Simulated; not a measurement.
# Ti2O2Ge2, a composed functional: a self-consistent calculation at fixed positions

Program: an electronic-structure code (development build), plane waves with its own PAW datasets. The cell is a known structure type with other elements put in, at an estimated volume. It was generated, and needn't be a real material.

## Input

Lengths are in Å, energies in eV and positions fractional. Keys for the starting density, mixing and convergence are left out.

```yaml
crystal:
  lattice:
    - [3.502102, 0.0, 0.0]
    - [0.0, 3.502102, 0.0]
    - [0.0, 0.0, 7.889678]
  atoms:
    - { symbol: Ti, position: [0.0, 0.5, 0.27], spin: 1.0 }
    - { symbol: Ti, position: [0.5, 0.0, 0.73], spin: 1.0 }
    - { symbol: O, position: [0.0, 0.5, 0.625] }
    - { symbol: O, position: [0.5, 0.0, 0.375] }
    - { symbol: Ge, position: [0.0, 0.0, 0.0] }
    - { symbol: Ge, position: [0.5, 0.5, 0.0] }
kpoints:
  mp_grid: { grid: [3, 3, 1], shift: [0, 0, 0] }
magnetization:
  spin_polarized: true
scf:
  occupations: { method: fermi_dirac }
hamiltonian:
  pseudopotentials: { kind: paw }
  xc:
    exchange: hjs_pbesol
    correlation: pbesol
    exx: { coeff: 0.201, omega: 0.196 }
basis:
  ecutwfc: 420
```

## Result

The hybrid ran on the mesh above. Its free energy and density were then corrected to a 5×5×3 mesh, by adding the change that a PBEsol run showed between the two meshes.

- Free energy: -14609.3227 eV per cell, -2434.8871 eV per atom (its zero depends on the PAW datasets)
- Valence electrons: 64
- k-points at the start of the run: 3
- Spin: collinear, with every site's spin moment under 0.01 μB

Electrons near each atom are the smooth valence density's integral over a sphere (radii in Å: Ti 1.40, O 0.95, Ge 1.40). The spheres may overlap, only waves up to 11 Å⁻¹ are summed, and the values aren't ionic charges.

| Atom | Electrons |
|---|---|
| Ti 1 | 10.30 |
| Ti 2 | 10.30 |
| O 3 | 5.40 |
| O 4 | 5.40 |
| Ge 5 | 13.36 |
| Ge 6 | 13.36 |

Long-wave Fourier components of the smooth valence density, as its integral over the cell times exp(-iG·r), in electrons:

| h k l | d, Å | Re | Im |
|---|---|---|---|
| 0 0 1 | 7.890 | 15.2 | 0.00 |
| 0 0 2 | 3.945 | 5.51 | 0.00 |
| 0 1 1 | 3.201 | 0.00 | 8.23 |
| 0 1 -1 | 3.201 | 0.00 | -8.23 |
| 1 0 1 | 3.201 | 0.00 | -8.23 |
| 1 0 -1 | 3.201 | 0.00 | 8.23 |
| 0 0 3 | 2.630 | 27.7 | 0.00 |
| 0 1 2 | 2.619 | 0.00 | 5.09 |
| 0 1 -2 | 2.619 | 0.00 | -5.09 |
| 1 0 2 | 2.619 | 0.00 | -5.09 |
| 1 0 -2 | 2.619 | 0.00 | 5.09 |
| 1 1 0 | 2.476 | -2.47 | 0.00 |
| 1 -1 0 | 2.476 | -2.47 | 0.00 |
| 1 1 1 | 2.363 | 23.1 | 0.00 |

This state isn't known to be the ground state.
